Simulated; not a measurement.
# LaAs, a composed functional: a self-consistent calculation at fixed positions

Program: an electronic-structure code (development build), plane waves with its own PAW datasets. The cell is a known structure type with other elements put in, then strained and with its atoms displaced. It was generated, and needn't be a real material.

## Input

Lengths are in Å, energies in eV and positions fractional. Keys for the starting density, mixing and convergence are left out.

```yaml
crystal:
  lattice:
    - [-0.039947, 3.040114, 3.056881]
    - [3.059105, -0.038127, 3.055061]
    - [3.015586, 2.994775, 0.005392]
  atoms:
    - { symbol: La, position: [0.0158, 0.992259, 0.985405] }
    - { symbol: As, position: [0.496724, 0.49156, 0.512005] }
kpoints:
  mp_grid: { grid: [5, 5, 5], shift: [0.0, 0.5, 0.5] }
magnetization:
  spin_polarized: false
scf:
  occupations: { method: fermi_dirac }
  lower_state_search: "off"
hamiltonian:
  pseudopotentials: { kind: paw }
  xc:
    exchange: { pbe: { weight: 1.0, kappa: 0.757, mu: 0.1932 } }
    correlation: pbesol
basis:
  ecutwfc: 420
```

## Result

- Free energy: -11085.1870 eV per cell, -5542.5935 eV per atom (its zero depends on the PAW datasets)
- Energy extrapolated to zero smearing: -11085.1836 eV per cell
- Valence electrons: 26
- k-points at the start of the run: 63
- Spin: not polarised

Electrons near each atom are the smooth valence density's integral over a sphere (radii in Å: La 1.40, As 1.40). The spheres may overlap, only waves up to 11 Å⁻¹ are summed, and the values aren't ionic charges.

| Atom | Electrons |
|---|---|
| La 1 | 8.21 |
| As 2 | 14.21 |

Long-wave Fourier components of the smooth valence density, as its integral over the cell times exp(-iG·r), in electrons:

| h k l | d, Å | Re | Im |
|---|---|---|---|
| 1 0 0 | 3.554 | -6.12 | -0.75 |
| 0 1 0 | 3.551 | -6.08 | -0.35 |
| 1 1 1 | 3.492 | -6.10 | 0.23 |
| 0 0 1 | 3.484 | -6.08 | 1.31 |
| 0 1 1 | 3.057 | 14.3 | 0.33 |
| 1 1 0 | 3.053 | 14.3 | 0.56 |
| 1 0 1 | 3.036 | 14.3 | -0.59 |
| 1 -1 0 | 2.184 | 9.66 | -0.54 |
| 1 2 1 | 2.161 | 9.54 | 0.56 |
| 1 0 -1 | 2.159 | 9.47 | 0.38 |
| 2 1 1 | 2.155 | 9.50 | 0.03 |
| 0 1 -1 | 2.150 | 9.41 | 0.89 |
| 1 1 2 | 2.125 | 9.29 | -0.34 |
| 0 2 1 | 1.856 | -5.48 | 0.00 |

This state isn't known to be the ground state.
